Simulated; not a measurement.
# H4S2, RPBE: a self-consistent calculation at fixed positions

Program: an electronic-structure code (development build), plane waves with its own PAW datasets. The cell is a known structure type with other elements put in, at an estimated volume, with no exact symmetry. It was generated, and needn't be a real material.

## Input

Lengths are in Å, energies in eV and positions fractional. Keys for the starting density, mixing and convergence are left out.

```yaml
crystal:
  lattice:
    - [-2.97209101, 6.10784139, 3.05306799]
    - [2.77509213, -0.03602958, 2.92812828]
    - [2.81357729, 3.0119212, -0.07451474]
  atoms:
    - { symbol: H, position: [0.131847, 0.442779, 0.261903] }
    - { symbol: H, position: [0.643633, 0.895024, 0.276412] }
    - { symbol: H, position: [0.351249, 0.155673, 0.820977] }
    - { symbol: H, position: [0.869815, 0.666109, 0.76703] }
    - { symbol: S, position: [0.964144, 0.993322, 0.031224] }
    - { symbol: S, position: [0.504834, 0.505719, 0.98146] }
kpoints:
  mp_grid: { grid: [3, 5, 5], shift: [0.0, 0.5, 0.0] }
magnetization:
  spin_polarized: false
scf:
  occupations: { method: fermi_dirac }
  lower_state_search: "off"
hamiltonian:
  pseudopotentials: { kind: paw }
  xc: rpbe
basis:
  ecutwfc: 420
```

## Result

- Free energy: -1865.8997 eV per cell, -310.9833 eV per atom (its zero depends on the PAW datasets)
- Energy extrapolated to zero smearing: -1865.8855 eV per cell
- Valence electrons: 16
- k-points at the start of the run: 38
- Spin: not polarised

Electrons near each atom are the smooth valence density's integral over a sphere (radii in Å: H 0.66, S 1.32). The spheres may overlap, only waves up to 11 Å⁻¹ are summed, and the values aren't ionic charges.

| Atom | Electrons |
|---|---|
| H 1 | 0.38 |
| H 2 | 0.39 |
| H 3 | 0.39 |
| H 4 | 0.39 |
| S 5 | 4.80 |
| S 6 | 4.79 |

Long-wave Fourier components of the smooth valence density, as the integral over the cell of the density times exp(-iG·r), in electrons:

| h k l | d, Å | Re | Im |
|---|---|---|---|
| 1 0 0 | 6.976 | -0.02 | 1.27 |
| 1 0 1 | 3.639 | -0.05 | -0.38 |
| 0 1 0 | 3.562 | -0.07 | 0.46 |
| 2 0 0 | 3.488 | 5.56 | 1.21 |
| 0 0 1 | 3.449 | 6.25 | -0.29 |
| 0 1 1 | 3.401 | 0.13 | -0.84 |
| 1 -1 0 | 3.386 | 6.09 | 0.57 |
| 1 1 1 | 3.331 | 5.96 | 0.39 |
| 2 0 1 | 3.041 | 2.96 | 1.31 |
| 1 1 0 | 2.994 | 2.88 | 1.12 |
| 1 -1 -1 | 2.841 | 2.60 | -0.34 |
| 1 0 -1 | 2.735 | -0.23 | 0.94 |
| 2 1 1 | 2.723 | -0.09 | 0.58 |
| 2 -1 0 | 2.705 | -0.34 | 0.93 |

This state isn't known to be the ground state.
